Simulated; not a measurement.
# BaLa2CoO5, r2SCAN: a self-consistent calculation at fixed positions

Program: an electronic-structure code (development build), plane waves with its own PAW datasets. The cell is a slab in vacuum. It was generated, and needn't be a real material.

## Input

Lengths are in Å, energies in eV and positions fractional. Keys for the starting density, mixing and convergence are left out.

```yaml
crystal:
  lattice:
    - [3.958378, 0.0, 0.0]
    - [-1.861855, 6.88263, 0.0]
    - [0.0, 0.0, 13.486777]
  atoms:
    - { symbol: Ba, position: [0.18637, 0.32626, 0.32464] }
    - { symbol: La, position: [0.889082, 0.798117, 0.204825] }
    - { symbol: La, position: [0.231508, 0.451951, 0.036753] }
    - { symbol: Co, position: [0.581077, 0.128655, 0.114946] }
    - { symbol: O, position: [0.061537, 0.105058, 0.118448] }
    - { symbol: O, position: [0.865296, 0.687916, 0.367076] }
    - { symbol: O, position: [0.719712, 0.456318, 0.16259] }
    - { symbol: O, position: [0.514391, 0.975416, 0.284801] }
    - { symbol: O, position: [0.395834, 0.785797, 0.085307] }
kpoints:
  mp_grid: { grid: [5, 3, 1], shift: [0.0, 0.0, 0.0] }
magnetization:
  spin_polarized: false
scf:
  occupations: { method: fermi_dirac }
  lower_state_search: "off"
hamiltonian:
  pseudopotentials: { kind: paw }
  xc: r2scan
basis:
  ecutwfc: 500
```

## Result

- Free energy: -26471.9414 eV per cell, -2941.3268 eV per atom (its zero depends on the PAW datasets)
- Energy extrapolated to zero smearing: -26471.8199 eV per cell
- Valence electrons: 79
- k-points at the start of the run: 8
- Spin: not polarised

Electrons near each atom are the smooth valence density's integral over a sphere (radii in Å: Ba 1.40, La 1.40, Co 1.39, O 0.95). The spheres may overlap, only waves up to 11 Å⁻¹ are summed, and the values aren't ionic charges.

| Atom | Electrons |
|---|---|
| Ba 1 | 7.27 |
| La 2 | 8.28 |
| La 3 | 8.16 |
| Co 4 | 16.39 |
| O 5 | 5.67 |
| O 6 | 5.45 |
| O 7 | 5.59 |
| O 8 | 5.49 |
| O 9 | 5.59 |

Long-wave Fourier components of the smooth valence density, as its integral over the cell times exp(-iG·r), in electrons:

| h k l | d, Å | Re | Im |
|---|---|---|---|
| 0 0 1 | 13.487 | 28.4 | -54.2 |
| 0 1 0 | 6.883 | 5.91 | -5.28 |
| 0 0 2 | 6.743 | -7.29 | -25.8 |
| 0 1 1 | 6.130 | 2.56 | -15.9 |
| 0 1 -1 | 6.130 | 6.74 | -0.79 |
| 0 1 2 | 4.817 | -15.2 | -14.6 |
| 0 1 -2 | 4.817 | 3.07 | 7.10 |
| 0 0 3 | 4.496 | -3.27 | -20.2 |
| 1 0 0 | 3.821 | -7.29 | 4.87 |
| 1 -1 0 | 3.787 | -6.67 | -1.97 |
| 0 1 3 | 3.764 | -16.1 | 1.10 |
| 0 1 -3 | 3.764 | -1.54 | 5.66 |
| 1 0 1 | 3.676 | -2.29 | 2.87 |
| 1 0 -1 | 3.676 | -17.1 | -5.65 |

This state isn't known to be the ground state.
